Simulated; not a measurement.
# SrFO3H3, PBE: a self-consistent calculation at fixed positions

Program: an electronic-structure code (development build), plane waves with its own PAW datasets. The system is an isolated atom, molecule or cluster in a periodic box.

## Input

Lengths are in Å, energies in eV and positions fractional. Keys for the starting density, mixing and convergence are left out.

```yaml
crystal:
  lattice:
    - [13.408734, 0.0, 0.0]
    - [0.0, 13.408734, 0.0]
    - [0.0, 0.0, 13.408734]
  atoms:
    - { symbol: Sr, position: [0.5, 0.5, 0.5] }
    - { symbol: F, position: [0.602292091, 0.602292091, 0.602292091] }
    - { symbol: O, position: [0.610482119, 0.389517881, 0.389517881] }
    - { symbol: H, position: [0.65492868, 0.34507132, 0.425449937] }
    - { symbol: O, position: [0.389517881, 0.610482119, 0.389517881] }
    - { symbol: H, position: [0.34507132, 0.65492868, 0.425449937] }
    - { symbol: O, position: [0.389517881, 0.389517881, 0.610482119] }
    - { symbol: H, position: [0.398657065, 0.398657065, 0.681721552] }
kpoints:
  mp_grid: { grid: [1, 1, 1], shift: [0.0, 0.0, 0.0] }
magnetization:
  spin_polarized: false
scf:
  occupations: { method: fermi_dirac, width: 0.0882 }
  lower_state_search: "off"
hamiltonian:
  pseudopotentials: { kind: paw }
  xc: pbe
basis:
  ecutwfc: 420
```

## Result

- Free energy: -6099.4000 eV per cell, -762.4250 eV per atom (its zero depends on the PAW datasets)
- Energy extrapolated to zero smearing: -6099.1596 eV per cell
- Valence electrons: 38
- k-points at the start of the run: 1
- Spin: not polarised

Electrons near each atom are the smooth valence density's integral over a sphere (radii in Å: Sr 1.40, F 0.96, O 0.95, H 0.66). The spheres may overlap, only waves up to 11 Å⁻¹ are summed, and the values aren't ionic charges.

| Atom | Electrons |
|---|---|
| Sr 1 | 7.98 |
| F 2 | 6.56 |
| O 3 | 5.62 |
| H 4 | 1.04 |
| O 5 | 5.62 |
| H 6 | 1.04 |
| O 7 | 5.63 |
| H 8 | 1.04 |

Long-wave Fourier components of the smooth valence density, as its integral over the cell times exp(-iG·r), in electrons:

| h k l | d, Å | Re | Im |
|---|---|---|---|
| 0 0 1 | 13.409 | -30.7 | 0.35 |
| 0 1 0 | 13.409 | -30.5 | -0.09 |
| 1 0 0 | 13.409 | -30.5 | -0.09 |
| 0 1 1 | 9.481 | 25.2 | -0.78 |
| 0 1 -1 | 9.481 | 24.6 | 0.35 |
| 1 0 1 | 9.481 | 25.2 | -0.78 |
| 1 0 -1 | 9.481 | 24.6 | 0.35 |
| 1 1 0 | 9.481 | 25.5 | -0.14 |
| 1 -1 0 | 9.481 | 24.2 | 0.00 |
| 1 1 1 | 7.742 | -21.4 | -5.80 |
| 1 1 -1 | 7.742 | -20.8 | 6.89 |
| 1 -1 1 | 7.742 | -20.0 | 7.62 |
| 1 -1 -1 | 7.742 | -20.0 | -7.62 |
| 0 0 2 | 6.704 | 13.3 | -0.34 |

This state isn't known to be the ground state.
